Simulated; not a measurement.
# CrKRb2F6, a composed functional: a self-consistent calculation at fixed positions

Program: an electronic-structure code (development build), plane waves with its own PAW datasets. The cell is a known structure type with other elements put in, at an estimated volume. It was generated, and needn't be a real material.

## Input

Lengths are in Å, energies in eV and positions fractional. Keys for the starting density, mixing and convergence are left out.

```yaml
crystal:
  lattice:
    - [0.0, 4.4679892, 4.4679892]
    - [4.4679892, 0.0, 4.4679892]
    - [4.4679892, 4.4679892, 0.0]
  atoms:
    - { symbol: Cr, position: [0.0, 0.0, 0.0] }
    - { symbol: K, position: [0.5, 0.5, 0.5] }
    - { symbol: Rb, position: [0.25, 0.25, 0.25] }
    - { symbol: Rb, position: [0.75, 0.75, 0.75] }
    - { symbol: F, position: [0.228, 0.228, 0.772] }
    - { symbol: F, position: [0.772, 0.772, 0.228] }
    - { symbol: F, position: [0.772, 0.228, 0.228] }
    - { symbol: F, position: [0.228, 0.772, 0.772] }
    - { symbol: F, position: [0.228, 0.772, 0.228] }
    - { symbol: F, position: [0.772, 0.228, 0.772] }
kpoints:
  mp_grid: { grid: [4, 4, 4], shift: [0.0, 0.0, 0.0] }
magnetization:
  spin_polarized: false
scf:
  occupations: { method: fermi_dirac }
  lower_state_search: "off"
hamiltonian:
  pseudopotentials: { kind: paw }
  xc: { exchange: rpbe, correlation: none }
basis:
  ecutwfc: 420
```

## Result

- Free energy: -16144.9045 eV per cell, -1614.4904 eV per atom (its zero depends on the PAW datasets)
- Energy extrapolated to zero smearing: -16144.6979 eV per cell
- Valence electrons: 83
- k-points at the start of the run: 8
- Spin: not polarised

Electrons near each atom are the smooth valence density's integral over a sphere (radii in Å: Cr 1.40, K 1.40, Rb 1.40, F 0.96). The spheres may overlap, only waves up to 11 Å⁻¹ are summed, and the values aren't ionic charges.

| Atom | Electrons |
|---|---|
| Cr 1 | 13.35 |
| K 2 | 7.99 |
| Rb 3 | 7.44 |
| Rb 4 | 7.44 |
| F 5 | 6.69 |
| F 6 | 6.69 |
| F 7 | 6.69 |
| F 8 | 6.69 |
| F 9 | 6.69 |
| F 10 | 6.69 |

Long-wave Fourier components of the smooth valence density, as its integral over the cell times exp(-iG·r), in electrons:

| h k l | d, Å | Re | Im |
|---|---|---|---|
| 0 0 1 | 5.159 | 9.99 | 0.00 |
| 0 1 0 | 5.159 | 9.99 | 0.00 |
| 1 0 0 | 5.159 | 9.99 | 0.00 |
| 1 1 1 | 5.159 | 9.99 | 0.00 |
| 0 1 1 | 4.468 | 19.0 | 0.00 |
| 1 0 1 | 4.468 | 19.0 | 0.00 |
| 1 1 0 | 4.468 | 19.0 | 0.00 |
| 1 2 1 | 3.159 | 13.2 | 0.00 |
| 2 1 1 | 3.159 | 13.2 | 0.00 |
| 0 1 -1 | 3.159 | 13.2 | 0.00 |
| 1 0 -1 | 3.159 | 13.2 | 0.00 |
| 1 1 2 | 3.159 | 13.2 | 0.00 |
| 1 -1 0 | 3.159 | 13.2 | 0.00 |
| 0 1 2 | 2.694 | 2.66 | 0.00 |

This state isn't known to be the ground state.
